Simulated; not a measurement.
# N8Sr8, a composed functional: a self-consistent calculation at fixed positions

Program: an electronic-structure code (development build), plane waves with its own PAW datasets. The cell is a known structure type with other elements put in, then strained and with its atoms displaced. It was generated, and needn't be a real material.

## Input

Lengths are in Å, energies in eV and positions fractional. Keys for the starting density, mixing and convergence are left out.

```yaml
crystal:
  lattice:
    - [14.47509, 0.039441, 0.191947]
    - [0.011405, 4.445685, -0.058129]
    - [0.074018, -0.077517, 5.785759]
  atoms:
    - { symbol: "N", position: [0.114629, 0.340254, 0.26732] }
    - { symbol: "N", position: [0.404944, 0.701387, 0.717097] }
    - { symbol: "N", position: [0.618654, 0.258932, 0.20801] }
    - { symbol: "N", position: [0.878106, 0.807965, 0.754542] }
    - { symbol: Sr, position: [0.291371, 0.143556, 0.473983] }
    - { symbol: Sr, position: [0.222754, 0.82152, 0.997158] }
    - { symbol: Sr, position: [0.764535, 0.215339, 0.952772] }
    - { symbol: Sr, position: [0.692149, 0.716619, 0.449239] }
    - { symbol: Sr, position: [0.055345, 0.244899, 0.698866] }
    - { symbol: Sr, position: [0.454795, 0.79334, 0.211873] }
    - { symbol: Sr, position: [0.551266, 0.223004, 0.787255] }
    - { symbol: Sr, position: [0.959249, 0.708834, 0.255448] }
    - { symbol: "N", position: [0.346863, 0.235698, 0.042952] }
    - { symbol: "N", position: [0.15873, 0.704927, 0.517994] }
    - { symbol: "N", position: [0.865142, 0.287876, 0.584329] }
    - { symbol: "N", position: [0.62557, 0.791235, 0.936187] }
kpoints:
  mp_grid: { grid: [2, 4, 3], shift: [0.5, 0.5, 0.5] }
magnetization:
  spin_polarized: false
scf:
  occupations: { method: fermi_dirac }
  lower_state_search: "off"
hamiltonian:
  pseudopotentials: { kind: paw }
  xc: { exchange: pbe, correlation: pbe }
basis:
  ecutwfc: 420
```

## Result

- Free energy: -31417.7027 eV per cell, -1963.6064 eV per atom (its zero depends on the PAW datasets)
- Energy extrapolated to zero smearing: -31417.4498 eV per cell
- Valence electrons: 120
- k-points at the start of the run: 12
- Spin: not polarised

Electrons near each atom are the smooth valence density's integral over a sphere (radii in Å: N 1.02, Sr 1.40). The spheres may overlap, only waves up to 11 Å⁻¹ are summed, and the values aren't ionic charges.

| Atom | Electrons |
|---|---|
| N 1 | 4.39 |
| N 2 | 4.35 |
| N 3 | 4.46 |
| N 4 | 4.32 |
| Sr 5 | 8.05 |
| Sr 6 | 8.02 |
| Sr 7 | 8.11 |
| Sr 8 | 8.00 |
| Sr 9 | 8.03 |
| Sr 10 | 8.02 |
| Sr 11 | 8.12 |
| Sr 12 | 7.96 |
| N 13 | 4.46 |
| N 14 | 4.41 |
| N 15 | 4.34 |
| N 16 | 4.49 |

Long-wave Fourier components of the smooth valence density, as the integral over the cell of the density times exp(-iG·r), in electrons:

| h k l | d, Å | Re | Im |
|---|---|---|---|
| 1 0 0 | 14.471 | -4.25 | -0.98 |
| 2 0 0 | 7.236 | -3.51 | -4.69 |
| 0 0 1 | 5.783 | 1.17 | 2.02 |
| 1 0 1 | 5.419 | -16.2 | 4.68 |
| 1 0 -1 | 5.322 | -5.35 | 1.54 |
| 3 0 0 | 4.824 | 3.60 | 2.99 |
| 2 0 1 | 4.576 | -3.39 | -0.14 |
| 2 0 -1 | 4.461 | 1.43 | -0.29 |
| 0 1 0 | 4.444 | 5.30 | 0.25 |
| 1 1 0 | 4.255 | -4.34 | -4.68 |
| 1 -1 0 | 4.242 | -7.17 | -1.58 |
| 2 1 0 | 3.797 | -8.97 | 5.60 |
| 2 -1 0 | 3.777 | -1.46 | 1.44 |
| 3 0 1 | 3.753 | -2.68 | -5.71 |

This state isn't known to be the ground state.
